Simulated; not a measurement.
# Ir, r2SCAN: a self-consistent calculation at fixed positions

Program: an electronic-structure code (development build), plane waves with its own PAW datasets. The system is an isolated atom, molecule or cluster in a periodic box.

## Input

Lengths are in Å, energies in eV and positions fractional. Keys for the starting density, mixing and convergence are left out.

```yaml
crystal:
  lattice:
    - [7.887305, 0.0, 0.0]
    - [0.0, 7.887305, 0.0]
    - [0.0, 0.0, 7.887305]
  atoms:
    - { symbol: Ir, position: [0.5, 0.5, 0.5], spin: 3.0 }
kpoints:
  mp_grid: { grid: [1, 1, 1], shift: [0.0, 0.0, 0.0] }
magnetization:
  spin_polarized: true
scf:
  occupations: { method: fermi_dirac }
hamiltonian:
  pseudopotentials: { kind: paw }
  xc: r2scan
basis:
  ecutwfc: 500
```

## Result

- Free energy: -11941.6330 eV per cell, -11941.6330 eV per atom (its zero depends on the PAW datasets)
- Energy extrapolated to zero smearing: -11941.6268 eV per cell
- Valence electrons: 17
- k-points at the start of the run: 1 (the crystal's symmetry wasn't imposed)
- Spin: collinear
- Total spin moment of the cell: about 3.0 μB

Electrons near each atom are the smooth valence density's integral over a sphere (radii in Å: Ir 1.40). The spheres may overlap, only waves up to 11 Å⁻¹ are summed, and the values aren't ionic charges. The spin moments are the program's own, from other spheres that don't overlap.

| Atom | Electrons | Spin moment, μB |
|---|---|---|
| Ir 1 | 15.25 | 3.00 |

Long-wave Fourier components of the smooth valence density, as its integral over the cell times exp(-iG·r), in electrons:

| h k l | d, Å | Re | Im |
|---|---|---|---|
| 0 0 1 | 7.887 | -15.5 | 0.00 |
| 0 1 0 | 7.887 | -15.5 | 0.00 |
| 1 0 0 | 7.887 | -15.5 | 0.00 |
| 0 1 1 | 5.577 | 14.4 | 0.00 |
| 0 1 -1 | 5.577 | 14.2 | 0.00 |
| 1 0 1 | 5.577 | 14.4 | 0.00 |
| 1 0 -1 | 5.577 | 14.2 | 0.00 |
| 1 1 0 | 5.577 | 14.4 | 0.00 |
| 1 -1 0 | 5.577 | 14.2 | 0.00 |
| 1 1 1 | 4.554 | -13.4 | 0.00 |
| 1 1 -1 | 4.554 | -13.1 | 0.00 |
| 1 -1 1 | 4.554 | -13.1 | 0.00 |
| 1 -1 -1 | 4.554 | -13.1 | 0.00 |
| 0 0 2 | 3.944 | 12.2 | 0.00 |

This state isn't known to be the ground state.
